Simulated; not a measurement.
# Br2, a composed functional: a self-consistent calculation at fixed positions

Program: an electronic-structure code (development build), plane waves with its own PAW datasets. The system is an isolated atom, molecule or cluster in a periodic box.

## Input

Lengths are in Å, energies in eV and positions fractional. Keys for the starting density, mixing and convergence are left out.

```yaml
crystal:
  lattice:
    - [11.153302, 0.0, 0.0]
    - [0.0, 13.11257, 0.0]
    - [0.0, 0.0, 10.843016]
  atoms:
    - { symbol: Br, position: [0.296341, 0.79468, 0.734101] }
    - { symbol: Br, position: [0.120971, 0.697305, 0.779307] }
kpoints:
  mp_grid: { grid: [1, 1, 1], shift: [0.0, 0.0, 0.0] }
magnetization:
  spin_polarized: false
scf:
  occupations: { method: fermi_dirac }
  lower_state_search: "off"
hamiltonian:
  pseudopotentials: { kind: paw }
  xc: { exchange: pbe, correlation: none }
basis:
  ecutwfc: 420
```

## Result

- Free energy: -5473.2097 eV per cell, -2736.6048 eV per atom (its zero depends on the PAW datasets)
- Energy extrapolated to zero smearing: -5473.2094 eV per cell
- Valence electrons: 14
- k-points at the start of the run: 1
- Spin: not polarised

Electrons near each atom are the smooth valence density's integral over a sphere (radii in Å: Br 1.40). The spheres may overlap, only waves up to 11 Å⁻¹ are summed, and the values aren't ionic charges.

| Atom | Electrons |
|---|---|
| Br 1 | 5.87 |
| Br 2 | 5.87 |

Long-wave Fourier components of the smooth valence density, as its integral over the cell times exp(-iG·r), in electrons:

| h k l | d, Å | Re | Im |
|---|---|---|---|
| 0 1 0 | 13.113 | -0.32 | 12.7 |
| 1 0 0 | 11.153 | 2.87 | -10.8 |
| 0 0 1 | 10.843 | 0.54 | 12.8 |
| 1 1 0 | 8.496 | 7.91 | 2.32 |
| 1 -1 0 | 8.496 | -11.7 | -2.79 |
| 0 1 1 | 8.356 | -12.1 | 0.21 |
| 0 1 -1 | 8.356 | 11.1 | 0.75 |
| 1 0 1 | 7.775 | 10.9 | 2.40 |
| 1 0 -1 | 7.775 | -8.97 | -2.80 |
| 1 1 1 | 6.688 | -2.11 | 8.51 |
| 1 1 -1 | 6.688 | 2.04 | -6.02 |
| 1 -1 1 | 6.688 | 2.18 | -11.2 |
| 1 -1 -1 | 6.688 | -2.91 | 10.2 |
| 0 2 0 | 6.556 | -9.38 | -0.47 |

This state isn't known to be the ground state.
